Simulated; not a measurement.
# S4As4Ni4, PBE: a self-consistent calculation at fixed positions

Program: an electronic-structure code (development build), plane waves with its own PAW datasets. The cell is strained, with displaced atoms. It was generated, and needn't be a real material.

## Input

Lengths are in Å, energies in eV and positions fractional. Keys for the starting density, mixing and convergence are left out.

```yaml
crystal:
  lattice:
    - [5.767677, -0.006848, 0.166677]
    - [-0.006848, 5.908884, 0.036764]
    - [0.166677, 0.036764, 5.837208]
  atoms:
    - { symbol: S, position: [0.644597, 0.645698, 0.638346] }
    - { symbol: S, position: [0.850438, 0.347732, 0.147222] }
    - { symbol: S, position: [0.179612, 0.839545, 0.33253] }
    - { symbol: S, position: [0.353813, 0.1338, 0.821216] }
    - { symbol: As, position: [0.390489, 0.401722, 0.407661] }
    - { symbol: As, position: [0.079078, 0.579659, 0.927166] }
    - { symbol: As, position: [0.891566, 0.089701, 0.578513] }
    - { symbol: As, position: [0.590787, 0.943033, 0.071507] }
    - { symbol: Ni, position: [0.016408, 0.98905, 0.00706] }
    - { symbol: Ni, position: [0.514889, 0.033194, 0.501411] }
    - { symbol: Ni, position: [0.506112, 0.477045, 0.998407] }
    - { symbol: Ni, position: [0.021643, 0.505699, 0.481018] }
kpoints:
  mp_grid: { grid: [3, 3, 3], shift: [0.0, 0.5, 0.0] }
magnetization:
  spin_polarized: false
scf:
  occupations: { method: fermi_dirac, width: 0.0153 }
  lower_state_search: "off"
hamiltonian:
  pseudopotentials: { kind: paw }
  xc: pbe
basis:
  ecutwfc: 420
```

## Result

- Free energy: -46392.4795 eV per cell, -3866.0400 eV per atom (its zero depends on the PAW datasets)
- Energy extrapolated to zero smearing: -46392.4759 eV per cell
- Valence electrons: 156
- k-points at the start of the run: 14
- Spin: not polarised

Electrons near each atom are the smooth valence density's integral over a sphere (radii in Å: S 1.32, As 1.40, Ni 1.38). The spheres may overlap, only waves up to 11 Å⁻¹ are summed, and the values aren't ionic charges.

| Atom | Electrons |
|---|---|
| S 1 | 5.26 |
| S 2 | 5.44 |
| S 3 | 5.32 |
| S 4 | 5.51 |
| As 5 | 14.09 |
| As 6 | 14.01 |
| As 7 | 13.89 |
| As 8 | 13.92 |
| Ni 9 | 17.72 |
| Ni 10 | 18.02 |
| Ni 11 | 17.60 |
| Ni 12 | 17.81 |

Long-wave Fourier components of the smooth valence density, as the integral over the cell of the density times exp(-iG·r), in electrons:

| h k l | d, Å | Re | Im |
|---|---|---|---|
| 0 1 0 | 5.909 | 1.01 | -7.43 |
| 0 0 1 | 5.830 | 0.63 | -3.26 |
| 1 0 0 | 5.761 | -0.57 | -1.50 |
| 1 0 1 | 4.221 | -1.73 | 8.77 |
| 0 1 1 | 4.176 | -0.23 | 17.3 |
| 1 -1 0 | 4.131 | -4.91 | 8.95 |
| 0 1 -1 | 4.124 | 1.28 | 12.7 |
| 1 1 0 | 4.119 | -2.01 | 25.5 |
| 1 0 -1 | 3.985 | 3.81 | -8.05 |
| 1 1 1 | 3.446 | 30.4 | -5.46 |
| 1 -1 1 | 3.423 | 26.5 | -5.05 |
| 1 -1 -1 | 3.320 | 26.5 | -8.16 |
| 1 1 -1 | 3.288 | 25.9 | -4.95 |
| 0 2 0 | 2.954 | 69.5 | -2.41 |

This state isn't known to be the ground state. Spin polarisation was switched off, and a magnetic state may lie much lower.
